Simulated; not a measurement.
# Cr2O4, PBE +U: a self-consistent calculation at fixed positions

Program: an electronic-structure code (development build), plane waves with its own PAW datasets. The cell is a known structure type with other elements put in, at an estimated volume. It was generated, and needn't be a real material.

## Input

Lengths are in Å, energies in eV and positions fractional. Keys for the starting density, mixing and convergence are left out.

```yaml
crystal:
  lattice:
    - [4.41160082, 0.0, 0.0]
    - [0.0, 4.41160082, 0.0]
    - [0.0, 0.0, 2.89997319]
  atoms:
    - { symbol: Cr, position: [0.0, 0.0, 0.0], spin: 3.0 }
    - { symbol: Cr, position: [0.5, 0.5, 0.5], spin: 3.0 }
    - { symbol: O, position: [0.304, 0.304, 0.0] }
    - { symbol: O, position: [0.696, 0.696, 0.0] }
    - { symbol: O, position: [0.804, 0.196, 0.5] }
    - { symbol: O, position: [0.196, 0.804, 0.5] }
kpoints:
  mp_grid: { grid: [4, 4, 6], shift: [0.0, 0.0, 0.5] }
magnetization:
  spin_polarized: true
scf:
  occupations: { method: gaussian, width: 0.0527 }
hamiltonian:
  pseudopotentials: { kind: paw }
  xc: pbe
  hubbard:
    sites: [{ species: Cr, l: d, u_eff: 2.6 }]
    projectors: all-electron-ortho-atomic
basis:
  ecutwfc: 420
```

## Result

- Free energy: -9022.3910 eV per cell, -1503.7318 eV per atom (its zero depends on the PAW datasets)
- Energy extrapolated to zero smearing: -9022.3904 eV per cell
- Valence electrons: 52
- k-points at the start of the run: 18
- Spin: collinear
- Total spin moment of the cell: about 4.0 μB

Electrons near each atom are the smooth valence density's integral over a sphere (radii in Å: Cr 1.40, O 0.95). The spheres may overlap, only waves up to 11 Å⁻¹ are summed, and the values aren't ionic charges. The spin moments are the program's own, from other spheres that don't overlap.

| Atom | Electrons | Spin moment, μB |
|---|---|---|
| Cr 1 | 14.78 | 1.92 |
| Cr 2 | 14.78 | 1.92 |
| O 3 | 5.76 | -0.17 |
| O 4 | 5.76 | -0.17 |
| O 5 | 5.76 | -0.17 |
| O 6 | 5.76 | -0.17 |

Long-wave Fourier components of the smooth valence density, as its integral over the cell times exp(-iG·r), in electrons:

| h k l | d, Å | Re | Im |
|---|---|---|---|
| 1 1 0 | 3.119 | 20.8 | 0.00 |
| 1 -1 0 | 3.119 | 20.8 | 0.00 |
| 0 1 1 | 2.423 | 10.7 | 0.00 |
| 0 1 -1 | 2.423 | 10.7 | 0.00 |
| 1 0 1 | 2.423 | 10.7 | 0.00 |
| 1 0 -1 | 2.423 | 10.7 | 0.00 |
| 0 2 0 | 2.206 | 3.92 | 0.00 |
| 2 0 0 | 2.206 | 3.92 | 0.00 |
| 1 1 1 | 2.124 | -11.6 | 0.00 |
| 1 1 -1 | 2.124 | -11.6 | 0.00 |
| 1 -1 1 | 2.124 | 11.6 | 0.00 |
| 1 -1 -1 | 2.124 | 11.6 | 0.00 |
| 1 2 0 | 1.973 | 7.08 | 0.00 |
| 1 -2 0 | 1.973 | -7.08 | 0.00 |

This state isn't known to be the ground state.
